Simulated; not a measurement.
# Th2Sb2, a composed functional: a self-consistent calculation at fixed positions

Program: an electronic-structure code (development build), plane waves with its own PAW datasets. The cell is strained, with displaced atoms. It was generated, and needn't be a real material.

## Input

Lengths are in Å, energies in eV and positions fractional. Keys for the starting density, mixing and convergence are left out.

```yaml
crystal:
  lattice:
    - [-3.234642, -0.083635, 3.190203]
    - [3.176778, -0.016644, 3.132339]
    - [0.066992, 6.322197, -0.100279]
  atoms:
    - { symbol: Th, position: [0.973273, 0.029178, 0.978248] }
    - { symbol: Th, position: [0.509008, 0.500449, 0.477962] }
    - { symbol: Sb, position: [0.993155, 0.000161, 0.499373] }
    - { symbol: Sb, position: [0.497714, 0.516195, 0.99538] }
kpoints:
  mp_grid: { grid: [4, 4, 3], shift: [0.0, 0.0, 0.5] }
magnetization:
  spin_polarized: false
scf:
  occupations: { method: methfessel_paxton, width: 0.0105 }
  lower_state_search: "off"
hamiltonian:
  pseudopotentials: { kind: paw }
  xc: { exchange: { b88: 0.49, rpbe: 0.51 }, correlation: lyp }
basis:
  ecutwfc: 420
```

## Result

- Free energy: -39491.2251 eV per cell, -9872.8063 eV per atom (its zero depends on the PAW datasets)
- Energy extrapolated to zero smearing: -39491.2251 eV per cell
- Valence electrons: 54
- k-points at the start of the run: 26
- Spin: not polarised

Electrons near each atom are the smooth valence density's integral over a sphere (radii in Å: Th 1.40, Sb 1.40). The spheres may overlap, only waves up to 11 Å⁻¹ are summed, and the values aren't ionic charges.

| Atom | Electrons |
|---|---|
| Th 1 | 8.54 |
| Th 2 | 8.53 |
| Sb 3 | 13.42 |
| Sb 4 | 13.42 |

Long-wave Fourier components of the smooth valence density, as its integral over the cell times exp(-iG·r), in electrons:

| h k l | d, Å | Re | Im |
|---|---|---|---|
| 0 0 1 | 6.319 | 0.00 | 0.32 |
| 1 0 0 | 4.540 | -0.10 | 1.92 |
| 0 1 0 | 4.461 | -0.05 | -0.07 |
| 1 0 -1 | 3.754 | -10.1 | -1.17 |
| 0 1 -1 | 3.658 | -10.3 | -1.04 |
| 0 1 1 | 3.631 | -10.2 | 1.20 |
| 1 0 1 | 3.624 | -10.3 | 1.10 |
| 1 -1 0 | 3.205 | 27.1 | 2.75 |
| 1 1 0 | 3.160 | 26.9 | -0.73 |
| 0 0 2 | 3.159 | 26.7 | 2.90 |
| 1 -1 -1 | 2.882 | -0.05 | 1.80 |
| 1 1 -1 | 2.862 | -0.02 | -1.16 |
| 1 -1 1 | 2.835 | -0.45 | 2.11 |
| 1 1 1 | 2.791 | -0.01 | -0.73 |

This state isn't known to be the ground state.
